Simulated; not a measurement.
# Bi4Th2, r2SCAN: a self-consistent calculation at fixed positions

Program: an electronic-structure code (development build), plane waves with its own PAW datasets. The cell is strained, with displaced atoms. It was generated, and needn't be a real material.

## Input

Lengths are in Å, energies in eV and positions fractional. Keys for the starting density, mixing and convergence are left out.

```yaml
crystal:
  lattice:
    - [4.396119, -0.040051, -0.109876]
    - [-0.040051, 4.435724, -0.022905]
    - [-0.227432, -0.047411, 9.469317]
  atoms:
    - { symbol: Bi, position: [0.042343, 0.040399, 0.045515] }
    - { symbol: Bi, position: [0.513306, 0.525569, 0.000481] }
    - { symbol: Bi, position: [0.53846, 0.982965, 0.64257] }
    - { symbol: Bi, position: [0.951199, 0.540176, 0.371938] }
    - { symbol: Th, position: [0.604523, 0.989423, 0.274088] }
    - { symbol: Th, position: [0.980304, 0.41471, 0.659838] }
kpoints:
  mp_grid: { grid: [4, 4, 2], shift: [0.0, 0.5, 0.5] }
magnetization:
  spin_polarized: false
scf:
  occupations: { method: fermi_dirac }
  lower_state_search: "off"
hamiltonian:
  pseudopotentials: { kind: paw }
  xc: r2scan
basis:
  ecutwfc: 500
```

## Result

- Free energy: -76132.9620 eV per cell, -12688.8270 eV per atom (its zero depends on the PAW datasets)
- Energy extrapolated to zero smearing: -76132.9403 eV per cell
- Valence electrons: 84
- k-points at the start of the run: 16
- Spin: not polarised

Electrons near each atom are the smooth valence density's integral over a sphere (radii in Å: Bi 1.40, Th 1.40). The spheres may overlap, only waves up to 11 Å⁻¹ are summed, and the values aren't ionic charges.

| Atom | Electrons |
|---|---|
| Bi 1 | 13.03 |
| Bi 2 | 12.91 |
| Bi 3 | 13.24 |
| Bi 4 | 13.39 |
| Th 5 | 8.71 |
| Th 6 | 8.67 |

Long-wave Fourier components of the smooth valence density, as the integral over the cell of the density times exp(-iG·r), in electrons:

| h k l | d, Å | Re | Im |
|---|---|---|---|
| 0 0 1 | 9.460 | 1.63 | -4.67 |
| 0 0 2 | 4.730 | 7.86 | -10.4 |
| 0 1 0 | 4.435 | 1.11 | -0.11 |
| 1 0 0 | 4.392 | 0.82 | 9.04 |
| 1 0 -1 | 4.060 | -6.55 | 1.45 |
| 0 1 -1 | 4.032 | -1.45 | -3.77 |
| 0 1 1 | 3.999 | 5.18 | 0.46 |
| 1 0 1 | 3.911 | -1.20 | -14.2 |
| 1 0 -2 | 3.300 | 3.66 | -11.8 |
| 0 1 -2 | 3.253 | -1.16 | 16.4 |
| 0 1 2 | 3.218 | -10.1 | -16.4 |
| 0 0 3 | 3.153 | 33.4 | -3.81 |
| 1 -1 0 | 3.150 | -5.19 | 3.39 |
| 1 0 2 | 3.142 | -0.65 | 2.52 |

This state isn't known to be the ground state.
